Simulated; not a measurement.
# Zr2Ba2Te8, a composed functional: a self-consistent calculation at fixed positions

Program: an electronic-structure code (development build), plane waves with its own PAW datasets. The cell is a slab in vacuum. It was generated, and needn't be a real material.

## Input

Lengths are in Å, energies in eV and positions fractional. Keys for the starting density, mixing and convergence are left out.

```yaml
crystal:
  lattice:
    - [6.323996, 0.0, 0.0]
    - [-2.823554, 7.768534, 0.0]
    - [0.0, 0.0, 23.37753938]
  atoms:
    - { symbol: Zr, position: [0.693215, 0.341583, 0.63640314] }
    - { symbol: Zr, position: [0.779938, 0.395374, 0.43306283] }
    - { symbol: Ba, position: [0.382904, 0.707644, 0.6026821] }
    - { symbol: Ba, position: [0.06047, 0.988651, 0.46578325] }
    - { symbol: Te, position: [0.412489, 0.209473, 0.3667537] }
    - { symbol: Te, position: [0.182442, 0.69659, 0.37194858] }
    - { symbol: Te, position: [0.705106, 0.733562, 0.36881297] }
    - { symbol: Te, position: [0.889516, 0.227595, 0.36359686] }
    - { symbol: Te, position: [0.180282, 0.268815, 0.6009441] }
    - { symbol: Te, position: [0.245413, 0.451694, 0.47550851] }
    - { symbol: Te, position: [0.568893, 0.10776, 0.52520056] }
    - { symbol: Te, position: [0.795359, 0.624645, 0.56990648] }
kpoints:
  mp_grid: { grid: [3, 3, 1], shift: [0.5, 0.5, 0.0] }
magnetization:
  spin_polarized: false
scf:
  occupations: { method: fermi_dirac, width: 0.0656 }
  lower_state_search: "off"
hamiltonian:
  pseudopotentials: { kind: paw }
  xc:
    exchange: { pbe: { weight: 1.0, kappa: 0.721, mu: 0.2478 } }
    correlation: pbe
efield:
  axis: 3
  dipole_correction: true
basis:
  ecutwfc: 420
```

## Result

- Free energy: -76371.4236 eV per cell, -6364.2853 eV per atom (its zero depends on the PAW datasets)
- Energy extrapolated to zero smearing: -76371.3168 eV per cell
- Valence electrons: 172
- k-points at the start of the run: 5
- Spin: not polarised

Electrons near each atom are the smooth valence density's integral over a sphere (radii in Å: Zr 1.40, Ba 1.40, Te 1.40). The spheres may overlap, only waves up to 11 Å⁻¹ are summed, and the values aren't ionic charges.

| Atom | Electrons |
|---|---|
| Zr 1 | 9.83 |
| Zr 2 | 10.14 |
| Ba 3 | 7.38 |
| Ba 4 | 7.39 |
| Te 5 | 14.11 |
| Te 6 | 13.96 |
| Te 7 | 13.99 |
| Te 8 | 14.29 |
| Te 9 | 14.03 |
| Te 10 | 14.04 |
| Te 11 | 14.12 |
| Te 12 | 14.24 |

Long-wave Fourier components of the smooth valence density, as its integral over the cell times exp(-iG·r), in electrons:

| h k l | d, Å | Re | Im |
|---|---|---|---|
| 0 0 1 | 23.378 | -137 | -22.8 |
| 0 0 2 | 11.689 | 54.9 | 26.8 |
| 0 0 3 | 7.793 | 23.3 | -8.47 |
| 0 1 0 | 7.769 | -23.2 | -24.9 |
| 0 1 1 | 7.372 | 22.4 | 14.7 |
| 0 1 -1 | 7.372 | 15.0 | 25.0 |
| 0 1 2 | 6.470 | -11.8 | -2.93 |
| 0 1 -2 | 6.470 | -3.51 | -14.6 |
| 1 0 0 | 5.944 | -1.81 | 6.03 |
| 0 0 4 | 5.844 | -56.8 | -17.6 |
| 1 -1 0 | 5.766 | -4.08 | -5.96 |
| 1 0 1 | 5.760 | 1.86 | -8.45 |
| 1 0 -1 | 5.760 | 1.36 | 1.72 |
| 1 -1 1 | 5.598 | 4.95 | 9.26 |

This state isn't known to be the ground state.
